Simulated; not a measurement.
# O6Re2, PBE: a self-consistent calculation at fixed positions

Program: an electronic-structure code (development build), plane waves with its own PAW datasets. The cell is a known structure type with other elements put in, at an estimated volume. It was generated, and needn't be a real material.

## Input

Lengths are in Å, energies in eV and positions fractional. Keys for the starting density, mixing and convergence are left out.

```yaml
crystal:
  lattice:
    - [4.277907, 0.0, 0.0]
    - [2.138954, -3.727891, 0.0]
    - [1.380263, 0.0, -4.077803]
  atoms:
    - { symbol: O, position: [0.419, 0.656, 0.228] }
    - { symbol: O, position: [0.925, 0.656, 0.772] }
    - { symbol: O, position: [0.581, 0.344, 0.772] }
    - { symbol: O, position: [0.075, 0.344, 0.228] }
    - { symbol: Re, position: [0.167, 0.666, 0.0] }
    - { symbol: Re, position: [0.833, 0.334, 0.0] }
    - { symbol: O, position: [0.233, 0.0, 0.774] }
    - { symbol: O, position: [0.767, 0.0, 0.226] }
kpoints:
  mp_grid: { grid: [5, 5, 5], shift: [0.0, 0.5, 0.0] }
magnetization:
  spin_polarized: false
scf:
  occupations: { method: gaussian, width: 0.0138 }
  lower_state_search: "off"
hamiltonian:
  pseudopotentials: { kind: paw }
  xc: pbe
basis:
  ecutwfc: 420
```

## Result

- Free energy: -25117.0870 eV per cell, -3139.6359 eV per atom (its zero depends on the PAW datasets)
- Energy extrapolated to zero smearing: -25117.0867 eV per cell
- Valence electrons: 66
- k-points at the start of the run: 39
- Spin: not polarised

Electrons near each atom are the smooth valence density's integral over a sphere (radii in Å: O 0.95, Re 1.40). The spheres may overlap, only waves up to 11 Å⁻¹ are summed, and the values aren't ionic charges.

| Atom | Electrons |
|---|---|
| O 1 | 6.31 |
| O 2 | 6.31 |
| O 3 | 6.31 |
| O 4 | 6.31 |
| Re 5 | 18.94 |
| Re 6 | 18.94 |
| O 7 | 6.26 |
| O 8 | 6.26 |

Long-wave Fourier components of the smooth valence density, as the integral over the cell of the density times exp(-iG·r), in electrons:

| h k l | d, Å | Re | Im |
|---|---|---|---|
| 0 0 1 | 4.078 | 25.0 | 0.00 |
| 0 1 0 | 3.728 | -10.9 | 0.00 |
| 1 1 0 | 3.560 | 10.6 | 0.00 |
| 1 0 0 | 3.560 | 10.6 | 0.00 |
| 1 1 1 | 3.159 | 9.18 | 0.00 |
| 1 0 1 | 3.159 | 9.18 | 0.00 |
| 0 1 1 | 2.751 | -7.53 | 0.00 |
| 0 1 -1 | 2.751 | -7.53 | 0.00 |
| 1 0 -1 | 2.371 | 5.93 | 0.00 |
| 1 1 -1 | 2.371 | 5.93 | 0.00 |
| 1 2 0 | 2.119 | -9.82 | 0.00 |
| 1 -1 0 | 2.119 | -9.82 | 0.00 |
| 2 1 1 | 2.103 | 8.23 | 0.00 |
| 0 0 2 | 2.039 | -8.52 | 0.00 |

This state isn't known to be the ground state.
